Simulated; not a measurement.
# Sn2Al2Sr3, PBE0: a self-consistent calculation at fixed positions

Program: an electronic-structure code (development build), plane waves with its own PAW datasets. The cell is strained, with displaced atoms. It was generated, and needn't be a real material.

## Input

Lengths are in Å, energies in eV and positions fractional. Keys for the starting density, mixing and convergence are left out.

```yaml
crystal:
  lattice:
    - [-0.04376, 0.028409, 4.952455]
    - [4.390795, 0.008447, -0.03952]
    - [2.236001, 9.739546, -2.439115]
  atoms:
    - { symbol: Sn, position: [0.328546, 0.586721, 0.721216] }
    - { symbol: Sn, position: [0.686819, 0.337119, 0.272391] }
    - { symbol: Al, position: [0.4706, 0.10731, 0.857607] }
    - { symbol: Al, position: [0.597926, 0.887951, 0.143278] }
    - { symbol: Sr, position: [0.97186, 0.518993, 0.984126] }
    - { symbol: Sr, position: [0.207118, 0.830473, 0.365446] }
    - { symbol: Sr, position: [0.811044, 0.172882, 0.655871] }
kpoints:
  mp_grid: { grid: [3, 3, 1], shift: [0, 0, 0] }
magnetization:
  spin_polarized: false
scf:
  occupations: { method: fermi_dirac }
hamiltonian:
  pseudopotentials: { kind: paw }
  xc: pbe0
basis:
  ecutwfc: 420
```

## Result

The hybrid ran on the mesh above. Its free energy and density were then corrected to a 4×4×2 mesh, by adding the change that a PBE run showed between the two meshes.

- Free energy: -23773.1219 eV per cell, -3396.1603 eV per atom (its zero depends on the PAW datasets)
- Valence electrons: 64
- k-points at the start of the run: 5
- Spin: not polarised

Electrons near each atom are the smooth valence density's integral over a sphere (radii in Å: Sn 1.40, Al 1.40, Sr 1.40). The spheres may overlap, only waves up to 11 Å⁻¹ are summed, and the values aren't ionic charges.

| Atom | Electrons |
|---|---|
| Sn 1 | 12.55 |
| Sn 2 | 12.48 |
| Al 3 | 2.28 |
| Al 4 | 2.13 |
| Sr 5 | 8.01 |
| Sr 6 | 8.01 |
| Sr 7 | 8.06 |

Long-wave Fourier components of the smooth valence density, as its integral over the cell times exp(-iG·r), in electrons:

| h k l | d, Å | Re | Im |
|---|---|---|---|
| 0 0 1 | 9.749 | -2.97 | 1.57 |
| 0 0 2 | 4.875 | -18.6 | 1.04 |
| 1 0 0 | 4.813 | -1.13 | 2.10 |
| 1 0 -1 | 4.786 | -6.38 | 2.47 |
| 0 1 1 | 4.287 | -10.4 | -3.39 |
| 0 1 0 | 4.279 | -12.6 | -2.84 |
| 1 0 1 | 3.961 | 13.1 | 2.64 |
| 1 0 -2 | 3.917 | 7.67 | -2.22 |
| 0 1 2 | 3.645 | 1.10 | 5.93 |
| 0 1 -1 | 3.631 | -1.29 | 3.95 |
| 1 -1 -1 | 3.314 | 20.6 | -5.78 |
| 1 1 0 | 3.256 | 19.9 | 2.50 |
| 0 0 3 | 3.250 | 21.0 | 0.17 |
| 1 -1 0 | 3.143 | -17.3 | 0.72 |

This state isn't known to be the ground state.
